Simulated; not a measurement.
# Ce4H8, PBE: a self-consistent calculation at fixed positions

Program: an electronic-structure code (development build), plane waves with its own PAW datasets. The cell is strained, with displaced atoms. It was generated, and needn't be a real material.

## Input

Lengths are in Å, energies in eV and positions fractional. Keys for the starting density, mixing and convergence are left out.

```yaml
crystal:
  lattice:
    - [-3.168108, 2.826571, 5.589484]
    - [2.61733, -2.804052, 5.302835]
    - [2.808527, 2.73112, -0.132065]
  atoms:
    - { symbol: Ce, position: [0.067352, 0.958328, 0.02021] }
    - { symbol: Ce, position: [0.950885, 0.499208, 0.490894] }
    - { symbol: Ce, position: [0.485769, 0.943621, 0.460805] }
    - { symbol: Ce, position: [0.467383, 0.521148, 0.935267] }
    - { symbol: H, position: [0.138278, 0.16156, 0.473512] }
    - { symbol: H, position: [0.096399, 0.638127, 0.042655] }
    - { symbol: H, position: [0.627568, 0.151565, 0.968436] }
    - { symbol: H, position: [0.601054, 0.636305, 0.492385] }
    - { symbol: H, position: [0.338955, 0.384821, 0.470175] }
    - { symbol: H, position: [0.407865, 0.828756, 0.923683] }
    - { symbol: H, position: [0.889887, 0.35632, 0.049626] }
    - { symbol: H, position: [0.852026, 0.89806, 0.4749] }
kpoints:
  mp_grid: { grid: [3, 3, 5], shift: [0.5, 0.0, 0.5] }
magnetization:
  spin_polarized: false
scf:
  occupations: { method: fermi_dirac }
  lower_state_search: "off"
hamiltonian:
  pseudopotentials: { kind: paw }
  xc: pbe
basis:
  ecutwfc: 420
```

## Result

- Free energy: -26432.5153 eV per cell, -2202.7096 eV per atom (its zero depends on the PAW datasets)
- Energy extrapolated to zero smearing: -26432.0581 eV per cell
- Valence electrons: 56
- k-points at the start of the run: 23
- Spin: not polarised

Electrons near each atom are the smooth valence density's integral over a sphere (radii in Å: Ce 1.40, H 0.66). The spheres may overlap, only waves up to 11 Å⁻¹ are summed, and the values aren't ionic charges.

| Atom | Electrons |
|---|---|
| Ce 1 | 9.34 |
| Ce 2 | 9.32 |
| Ce 3 | 9.40 |
| Ce 4 | 9.39 |
| H 5 | 0.67 |
| H 6 | 0.69 |
| H 7 | 0.61 |
| H 8 | 0.74 |
| H 9 | 0.64 |
| H 10 | 0.77 |
| H 11 | 0.69 |
| H 12 | 0.63 |

Long-wave Fourier components of the smooth valence density, as its integral over the cell times exp(-iG·r), in electrons:

| h k l | d, Å | Re | Im |
|---|---|---|---|
| 1 0 0 | 6.700 | -1.15 | -3.88 |
| 0 1 0 | 6.258 | -1.08 | 6.86 |
| 1 1 0 | 5.426 | 0.94 | -7.13 |
| 1 -1 0 | 4.027 | -1.34 | -1.16 |
| 0 0 1 | 3.909 | -0.49 | -0.67 |
| 1 0 -1 | 3.470 | 0.14 | -1.40 |
| 2 1 0 | 3.392 | -0.99 | -4.24 |
| 2 0 0 | 3.350 | 18.4 | 2.10 |
| 0 1 -1 | 3.346 | 0.63 | 3.49 |
| 1 0 1 | 3.291 | 0.37 | -6.32 |
| 0 1 1 | 3.286 | 0.58 | -2.78 |
| 1 1 -1 | 3.277 | 20.4 | 0.34 |
| 1 2 0 | 3.216 | 1.59 | -0.71 |
| 0 2 0 | 3.129 | 16.1 | 4.25 |

This state isn't known to be the ground state.
